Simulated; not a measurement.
# Ga2Zn, PBEsol +U with spin-orbit coupling: a self-consistent calculation at fixed positions

Program: an electronic-structure code (development build), plane waves with its own PAW datasets. The cell is a known structure type with other elements put in, at an estimated volume. It was generated, and needn't be a real material.

## Input

Lengths are in Å, energies in eV and positions fractional. Keys for the starting density, mixing and convergence are left out.

```yaml
crystal:
  lattice:
    - [2.908377, 0.0, 0.0]
    - [0.0, 2.908377, 0.0]
    - [0.0, 0.0, 6.000712]
  atoms:
    - { symbol: Ga, position: [0.5, 0.5, 0.295] }
    - { symbol: Ga, position: [0.5, 0.5, 0.705] }
    - { symbol: Zn, position: [0.0, 0.0, 0.0] }
kpoints:
  mp_grid: { grid: [6, 6, 3], shift: [0.0, 0.0, 0.0] }
magnetization:
  noncollinear: true
  spin_orbit: true
scf:
  occupations: { method: fermi_dirac }
hamiltonian:
  pseudopotentials: { kind: paw_fr }
  xc: pbesol
  hubbard:
    projectors: all-electron-ortho-atomic
    sites: [{ species: Zn, l: d, u: 7.66, j: 0.52 }]
basis:
  ecutwfc: 420
```

## Result

- Free energy: -10767.3068 eV per cell, -3589.1023 eV per atom (its zero depends on the PAW datasets)
- Energy extrapolated to zero smearing: -10767.2903 eV per cell
- Valence electrons: 38
- k-points at the start of the run: 20
- Spin: spinor wavefunctions, with every site's spin moment under 0.01 μB

Electrons near each atom are the smooth valence density's integral over a sphere (radii in Å: Ga 1.40, Zn 1.40). The spheres may overlap, only waves up to 11 Å⁻¹ are summed, and the values aren't ionic charges.

| Atom | Electrons |
|---|---|
| Ga 1 | 12.00 |
| Ga 2 | 12.00 |
| Zn 3 | 11.33 |

Eigenvalues of the Hubbard occupation matrices (spin and orbital together):

- Zn 3 3d: 0.99 0.99 0.99 0.99 0.99 0.99 1.00 1.00 1.00 1.00

Long-wave Fourier components of the smooth valence density, as its integral over the cell times exp(-iG·r), in electrons:

| h k l | d, Å | Re | Im |
|---|---|---|---|
| 0 0 1 | 6.001 | 4.28 | 0.00 |
| 0 0 2 | 3.000 | -6.85 | 0.00 |
| 0 1 0 | 2.908 | -9.53 | 0.00 |
| 1 0 0 | 2.908 | -9.53 | 0.00 |
| 0 1 1 | 2.617 | 12.4 | 0.00 |
| 0 1 -1 | 2.617 | 12.4 | 0.00 |
| 1 0 1 | 2.617 | 12.4 | 0.00 |
| 1 0 -1 | 2.617 | 12.4 | 0.00 |
| 0 1 2 | 2.088 | 18.6 | 0.00 |
| 0 1 -2 | 2.088 | 18.6 | 0.00 |
| 1 0 2 | 2.088 | 18.6 | 0.00 |
| 1 0 -2 | 2.088 | 18.6 | 0.00 |
| 1 1 0 | 2.057 | 20.7 | 0.00 |
| 1 -1 0 | 2.057 | 20.7 | 0.00 |

This state isn't known to be the ground state.
